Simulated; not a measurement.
# SiCaO4Sr2, r2SCAN: a self-consistent calculation at fixed positions

Program: an electronic-structure code (development build), plane waves with its own PAW datasets. The cell is a known structure type with other elements put in, then strained and with its atoms displaced. It was generated, and needn't be a real material.

## Input

Lengths are in Å, energies in eV and positions fractional. Keys for the starting density, mixing and convergence are left out.

```yaml
crystal:
  lattice:
    - [-2.836312, 2.882951, 3.7423]
    - [2.931733, -2.930026, 3.853181]
    - [2.80867, 2.902383, -3.778931]
  atoms:
    - { symbol: Si, position: [0.95376, 0.978295, 0.977054] }
    - { symbol: Ca, position: [0.487625, 0.506889, 0.000605] }
    - { symbol: O, position: [0.363965, 0.380221, 0.430164] }
    - { symbol: O, position: [0.684084, 0.986474, 0.992867] }
    - { symbol: O, position: [0.954819, 0.979233, 0.624182] }
    - { symbol: O, position: [0.075122, 0.661194, 0.997227] }
    - { symbol: Sr, position: [0.712931, 0.225094, 0.465497] }
    - { symbol: Sr, position: [0.277551, 0.751147, 0.542485] }
kpoints:
  mp_grid: { grid: [4, 4, 5], shift: [0.0, 0.0, 0.5] }
magnetization:
  spin_polarized: false
scf:
  occupations: { method: fermi_dirac }
  lower_state_search: "off"
hamiltonian:
  pseudopotentials: { kind: paw }
  xc: r2scan
basis:
  ecutwfc: 500
```

## Result

- Free energy: -11848.8191 eV per cell, -1481.1024 eV per atom (its zero depends on the PAW datasets)
- Energy extrapolated to zero smearing: -11848.7562 eV per cell
- Valence electrons: 58
- k-points at the start of the run: 42
- Spin: not polarised

Electrons near each atom are the smooth valence density's integral over a sphere (radii in Å: Si 1.40, Ca 1.40, O 0.95, Sr 1.40). The spheres may overlap, only waves up to 11 Å⁻¹ are summed, and the values aren't ionic charges.

| Atom | Electrons |
|---|---|
| Si 1 | 4.83 |
| Ca 2 | 8.39 |
| O 3 | 5.74 |
| O 4 | 6.01 |
| O 5 | 5.70 |
| O 6 | 5.65 |
| Sr 7 | 8.48 |
| Sr 8 | 8.58 |

Long-wave Fourier components of the smooth valence density, as its integral over the cell times exp(-iG·r), in electrons:

| h k l | d, Å | Re | Im |
|---|---|---|---|
| 0 1 0 | 4.635 | -0.21 | 2.72 |
| 0 1 -1 | 4.629 | 1.48 | 2.76 |
| 1 0 0 | 4.574 | -3.64 | -0.18 |
| 1 0 -1 | 4.523 | -0.45 | -0.36 |
| 1 -1 0 | 4.093 | 0.32 | 5.27 |
| 0 0 1 | 4.055 | -1.72 | 2.28 |
| 1 1 -1 | 3.797 | -10.2 | -0.72 |
| 1 -1 1 | 2.892 | 1.67 | 2.50 |
| 1 -1 -1 | 2.869 | 3.06 | 0.57 |
| 0 2 -1 | 2.822 | 12.7 | -9.86 |
| 1 1 0 | 2.784 | 15.5 | 15.5 |
| 1 1 -2 | 2.759 | 13.8 | 16.8 |
| 2 0 -1 | 2.747 | 11.2 | -13.1 |
| 1 -2 1 | 2.471 | -6.25 | 9.13 |

This state isn't known to be the ground state.
